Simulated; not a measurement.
# K2F6Co2ErBAu3, PBE: a self-consistent calculation at fixed positions

Program: an electronic-structure code (development build), plane waves with its own PAW datasets. The cell is a stack of two films. It was generated, and needn't be a real material.

## Input

Lengths are in Å, energies in eV and positions fractional. Keys for the starting density, mixing and convergence are left out.

```yaml
crystal:
  lattice:
    - [5.926594, -0.027464, 0.058493]
    - [-0.01942, 4.131462, -0.042746]
    - [0.087739, -0.090678, 8.761006]
  atoms:
    - { symbol: K, position: [0.846457, 0.467269, 0.080463] }
    - { symbol: K, position: [0.333003, 0.480991, 0.360149] }
    - { symbol: F, position: [0.60412, 0.010203, 0.236366] }
    - { symbol: F, position: [0.070767, 0.982034, 0.529644] }
    - { symbol: F, position: [0.335652, 0.484524, 0.082707] }
    - { symbol: F, position: [0.839023, 0.455204, 0.383852] }
    - { symbol: F, position: [0.10425, 0.976561, 0.225303] }
    - { symbol: F, position: [0.581715, 0.976227, 0.538037] }
    - { symbol: Co, position: [0.352651, 0.992444, 0.081172] }
    - { symbol: Co, position: [0.839914, 0.973063, 0.378331] }
    - { symbol: Er, position: [0.822543, 0.597685, 0.707157] }
    - { symbol: B, position: [0.334324, 0.059911, 0.718119] }
    - { symbol: Au, position: [0.08567, 0.044462, 0.896006] }
    - { symbol: Au, position: [0.332679, 0.569098, 0.72013] }
    - { symbol: Au, position: [0.59487, 0.061708, 0.909337] }
kpoints:
  mp_grid: { grid: [3, 4, 2], shift: [0.5, 0.0, 0.5] }
magnetization:
  spin_polarized: false
scf:
  occupations: { method: fermi_dirac }
  lower_state_search: "off"
hamiltonian:
  pseudopotentials: { kind: paw }
  xc: pbe
basis:
  ecutwfc: 420
```

## Result

- Free energy: -69866.8555 eV per cell, -4657.7904 eV per atom (its zero depends on the PAW datasets)
- Energy extrapolated to zero smearing: -69866.4455 eV per cell
- Valence electrons: 176
- k-points at the start of the run: 12
- Spin: not polarised

Electrons near each atom are the smooth valence density's integral over a sphere (radii in Å: K 1.40, F 0.96, Co 1.39, Er 1.40, B 1.15, Au 1.40). The spheres may overlap, only waves up to 11 Å⁻¹ are summed, and the values aren't ionic charges.

| Atom | Electrons |
|---|---|
| K 1 | 8.03 |
| K 2 | 7.89 |
| F 3 | 6.73 |
| F 4 | 6.68 |
| F 5 | 6.70 |
| F 6 | 6.69 |
| F 7 | 6.73 |
| F 8 | 6.66 |
| Co 9 | 17.56 |
| Co 10 | 16.92 |
| Er 11 | 19.97 |
| B 12 | 2.96 |
| Au 13 | 18.14 |
| Au 14 | 18.20 |
| Au 15 | 18.28 |

Long-wave Fourier components of the smooth valence density, as its integral over the cell times exp(-iG·r), in electrons:

| h k l | d, Å | Re | Im |
|---|---|---|---|
| 0 0 1 | 8.758 | 13.4 | 12.5 |
| 1 0 0 | 5.926 | -0.68 | 2.18 |
| 1 0 1 | 4.953 | -12.7 | -21.5 |
| 1 0 -1 | 4.864 | -15.1 | -19.4 |
| 0 0 2 | 4.379 | -7.04 | 8.57 |
| 0 1 0 | 4.131 | 30.1 | 6.62 |
| 0 1 -1 | 3.766 | 26.4 | 6.57 |
| 0 1 1 | 3.707 | 7.07 | -32.9 |
| 1 0 2 | 3.555 | -21.8 | 11.5 |
| 1 0 -2 | 3.489 | 15.4 | -16.8 |
| 1 -1 0 | 3.403 | 1.57 | -4.11 |
| 1 1 0 | 3.374 | -3.40 | 2.44 |
| 1 -1 1 | 3.203 | -8.47 | -10.9 |
| 1 1 -1 | 3.155 | -11.6 | -10.7 |

This state isn't known to be the ground state.
